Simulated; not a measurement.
# La2SO2, HSE06 with spin-orbit coupling: a self-consistent calculation at fixed positions

Program: an electronic-structure code (development build), plane waves with its own PAW datasets. The cell is a known structure type with other elements put in, then strained and with its atoms displaced. It was generated, and needn't be a real material.

## Input

Lengths are in Å, energies in eV and positions fractional. Keys for the starting density, mixing and convergence are left out.

```yaml
crystal:
  lattice:
    - [2.096918, 3.695515, -0.021924]
    - [-2.104151, 3.699691, -0.033119]
    - [0.019354, -0.05494, 7.171018]
  atoms:
    - { symbol: La, position: [0.286765, 0.401884, 0.279562] }
    - { symbol: La, position: [0.635577, 0.645156, 0.692593] }
    - { symbol: S, position: [0.977458, 0.988373, 0.006574] }
    - { symbol: O, position: [0.339014, 0.289047, 0.627591] }
    - { symbol: O, position: [0.642394, 0.675818, 0.35477] }
kpoints:
  mp_grid: { grid: [3, 3, 2], shift: [0, 0, 0] }
magnetization:
  noncollinear: true
  spin_orbit: true
scf:
  occupations: { method: fermi_dirac }
hamiltonian:
  pseudopotentials: { kind: paw_fr }
  xc: hse06
basis:
  ecutwfc: 420
```

## Result

The hybrid ran on the mesh above. Its free energy and density were then corrected to a 5×5×3 mesh, by adding the change that a PBE run showed between the two meshes.

- Free energy: -14553.5621 eV per cell, -2910.7124 eV per atom (its zero depends on the PAW datasets)
- Valence electrons: 40
- k-points at the start of the run: 10
- Spin: spinor wavefunctions, with every site's spin moment under 0.01 μB

Electrons near each atom are the smooth valence density's integral over a sphere (radii in Å: La 1.40, S 1.32, O 0.95). The spheres may overlap, only waves up to 11 Å⁻¹ are summed, and the values aren't ionic charges.

| Atom | Electrons |
|---|---|
| La 1 | 8.10 |
| La 2 | 8.09 |
| S 3 | 5.32 |
| O 4 | 5.67 |
| O 5 | 5.68 |

Long-wave Fourier components of the smooth valence density, as the integral over the cell of the density times exp(-iG·r), in electrons:

| h k l | d, Å | Re | Im |
|---|---|---|---|
| 0 0 1 | 7.170 | -6.91 | -1.08 |
| 1 1 0 | 3.697 | -5.30 | -0.49 |
| 0 1 0 | 3.656 | -7.63 | 0.97 |
| 1 0 0 | 3.650 | -7.18 | -1.02 |
| 0 0 2 | 3.585 | -6.61 | -1.98 |
| 1 1 -1 | 3.307 | 4.95 | 1.87 |
| 0 1 -1 | 3.273 | 6.15 | -1.71 |
| 1 1 1 | 3.266 | 9.67 | 1.66 |
| 1 0 -1 | 3.256 | 9.62 | 1.94 |
| 1 0 1 | 3.249 | 6.45 | -0.78 |
| 0 1 1 | 3.241 | 7.86 | 1.88 |
| 1 1 -2 | 2.594 | 0.28 | -0.14 |
| 0 1 -2 | 2.575 | 11.2 | -0.16 |
| 1 0 -2 | 2.561 | 8.51 | 0.02 |

This state isn't known to be the ground state.
